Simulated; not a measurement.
# Sb4Nd3Pt6Ir, PBE: a self-consistent calculation at fixed positions

Program: an electronic-structure code (development build), plane waves with its own PAW datasets. The cell is a crystal's, with a point defect. It was generated, and needn't be a real material.

## Input

Lengths are in Å, energies in eV and positions fractional. Keys for the starting density, mixing and convergence are left out.

```yaml
crystal:
  lattice:
    - [0.010658, 4.375106, -0.029888]
    - [8.509308, -2.167145, -0.032688]
    - [-1.805367, 2.239192, -8.242464]
  atoms:
    - { symbol: Sb, position: [0.387363, 0.180603, 0.397383] }
    - { symbol: Sb, position: [0.610981, 0.830544, 0.59604] }
    - { symbol: Nd, position: [0.112036, 0.642239, 0.328542] }
    - { symbol: Nd, position: [0.737885, 0.31551, 0.646731] }
    - { symbol: Nd, position: [0.433039, 0.000853, 0.023095] }
    - { symbol: Pt, position: [0.157251, 0.103833, 0.734982] }
    - { symbol: Pt, position: [0.850882, 0.967177, 0.262501] }
    - { symbol: Ir, position: [0.402039, 0.588733, 0.82958] }
    - { symbol: Pt, position: [0.658478, 0.394816, 0.135794] }
    - { symbol: Pt, position: [0.992578, 0.702659, 0.678468] }
    - { symbol: Pt, position: [0.997233, 0.295142, 0.292426] }
    - { symbol: Pt, position: [0.466728, 0.553194, 0.523232] }
    - { symbol: Sb, position: [0.269498, 0.314204, 0.974502] }
    - { symbol: Sb, position: [0.855101, 0.693571, 0.034069] }
kpoints:
  mp_grid: { grid: [4, 2, 3], shift: [0.0, 0.5, 0.0] }
magnetization:
  spin_polarized: false
scf:
  occupations: { method: fermi_dirac }
  lower_state_search: "off"
hamiltonian:
  pseudopotentials: { kind: paw }
  xc: pbe
basis:
  ecutwfc: 420
```

## Result

- Free energy: -135005.8889 eV per cell, -9643.2778 eV per atom (its zero depends on the PAW datasets)
- Energy extrapolated to zero smearing: -135004.9646 eV per cell
- Valence electrons: 227
- k-points at the start of the run: 12
- Spin: not polarised

Electrons near each atom are the smooth valence density's integral over a sphere (radii in Å: Sb 1.40, Nd 1.40, Pt 1.40, Ir 1.40). The spheres may overlap, only waves up to 11 Å⁻¹ are summed, and the values aren't ionic charges.

| Atom | Electrons |
|---|---|
| Sb 1 | 13.30 |
| Sb 2 | 13.46 |
| Nd 3 | 11.61 |
| Nd 4 | 11.65 |
| Nd 5 | 11.51 |
| Pt 6 | 16.99 |
| Pt 7 | 16.96 |
| Ir 8 | 15.94 |
| Pt 9 | 17.20 |
| Pt 10 | 17.18 |
| Pt 11 | 17.19 |
| Pt 12 | 17.33 |
| Sb 13 | 13.51 |
| Sb 14 | 13.17 |

Long-wave Fourier components of the smooth valence density, as its integral over the cell times exp(-iG·r), in electrons:

| h k l | d, Å | Re | Im |
|---|---|---|---|
| 0 1 0 | 8.326 | -20.4 | -5.25 |
| 0 0 1 | 8.237 | -9.01 | -1.46 |
| 0 1 -1 | 6.586 | 23.4 | -2.25 |
| 0 1 1 | 5.324 | -23.2 | -12.3 |
| 0 2 0 | 4.163 | -15.0 | -15.3 |
| 1 -1 1 | 4.158 | 6.42 | -2.19 |
| 1 0 0 | 4.146 | -1.66 | -1.03 |
| 0 0 2 | 4.119 | -14.1 | -15.5 |
| 0 2 -1 | 4.075 | -18.3 | 20.7 |
| 1 0 1 | 4.066 | 20.4 | -15.6 |
| 0 1 -2 | 4.043 | -29.2 | 6.71 |
| 1 -1 0 | 4.027 | 27.4 | -6.19 |
| 1 -1 2 | 3.460 | -18.9 | -4.85 |
| 1 1 0 | 3.459 | -3.98 | 4.28 |

This state isn't known to be the ground state.
